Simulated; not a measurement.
# ReCu2Br6, HSE06: a self-consistent calculation at fixed positions

Program: an electronic-structure code (development build), plane waves with its own PAW datasets. The cell is a known structure type with other elements put in, then strained and with its atoms displaced. It was generated, and needn't be a real material.

## Input

Lengths are in Å, energies in eV and positions fractional. Keys for the starting density, mixing and convergence are left out.

```yaml
crystal:
  lattice:
    - [6.941523, -0.073278, 0.068023]
    - [-3.534222, 5.70351, 0.178223]
    - [-3.434202, 2.133519, 5.82189]
  atoms:
    - { symbol: Re, position: [0.497511, 0.496005, 0.504729] }
    - { symbol: Cu, position: [0.765796, 0.236122, 0.290804] }
    - { symbol: Cu, position: [0.233456, 0.759028, 0.706066] }
    - { symbol: Br, position: [0.373175, 0.26992, 0.259912] }
    - { symbol: Br, position: [0.73611, 0.850274, 0.261386] }
    - { symbol: Br, position: [0.165058, 0.631174, 0.26217] }
    - { symbol: Br, position: [0.625674, 0.73393, 0.750353] }
    - { symbol: Br, position: [0.269356, 0.15354, 0.741824] }
    - { symbol: Br, position: [0.851184, 0.365457, 0.753628] }
kpoints:
  mp_grid: { grid: [2, 2, 2], shift: [0, 0, 0] }
magnetization:
  spin_polarized: false
scf:
  occupations: { method: fermi_dirac, width: 0.0118 }
hamiltonian:
  pseudopotentials: { kind: paw }
  xc: hse06
basis:
  ecutwfc: 420
```

## Result

The hybrid ran on the mesh above. Its free energy and density were then corrected to a 3×4×3 mesh, by adding the change that a PBE run showed between the two meshes.

- Free energy: -40828.5149 eV per cell, -4536.5017 eV per atom (its zero depends on the PAW datasets)
- Valence electrons: 95
- k-points at the start of the run: 8
- Spin: not polarised

Electrons near each atom are the smooth valence density's integral over a sphere (radii in Å: Re 1.40, Cu 1.40, Br 1.40). The spheres may overlap, only waves up to 11 Å⁻¹ are summed, and the values aren't ionic charges.

| Atom | Electrons |
|---|---|
| Re 1 | 13.86 |
| Cu 2 | 18.05 |
| Cu 3 | 18.07 |
| Br 4 | 6.15 |
| Br 5 | 6.23 |
| Br 6 | 6.18 |
| Br 7 | 6.13 |
| Br 8 | 6.29 |
| Br 9 | 6.14 |

Long-wave Fourier components of the smooth valence density, as its integral over the cell times exp(-iG·r), in electrons:

| h k l | d, Å | Re | Im |
|---|---|---|---|
| 0 0 1 | 5.772 | -22.9 | 0.32 |
| 1 -1 -1 | 5.685 | -11.7 | -0.01 |
| 1 0 0 | 5.643 | -11.5 | -0.48 |
| 0 1 0 | 5.262 | -11.7 | -0.38 |
| 0 1 1 | 4.902 | -16.2 | -0.94 |
| 1 -1 0 | 4.871 | -16.4 | 1.04 |
| 1 0 -1 | 4.729 | -16.2 | 1.08 |
| 1 0 1 | 3.578 | 34.6 | 0.82 |
| 1 -1 -2 | 3.541 | 35.0 | -0.78 |
| 2 -1 -1 | 3.470 | 30.4 | 0.24 |
| 1 -2 -1 | 3.345 | 30.3 | -1.45 |
| 0 1 -1 | 3.321 | 33.8 | 0.53 |
| 1 1 0 | 3.281 | 30.9 | 1.05 |
| 0 1 2 | 3.055 | 5.50 | 0.45 |

This state isn't known to be the ground state.
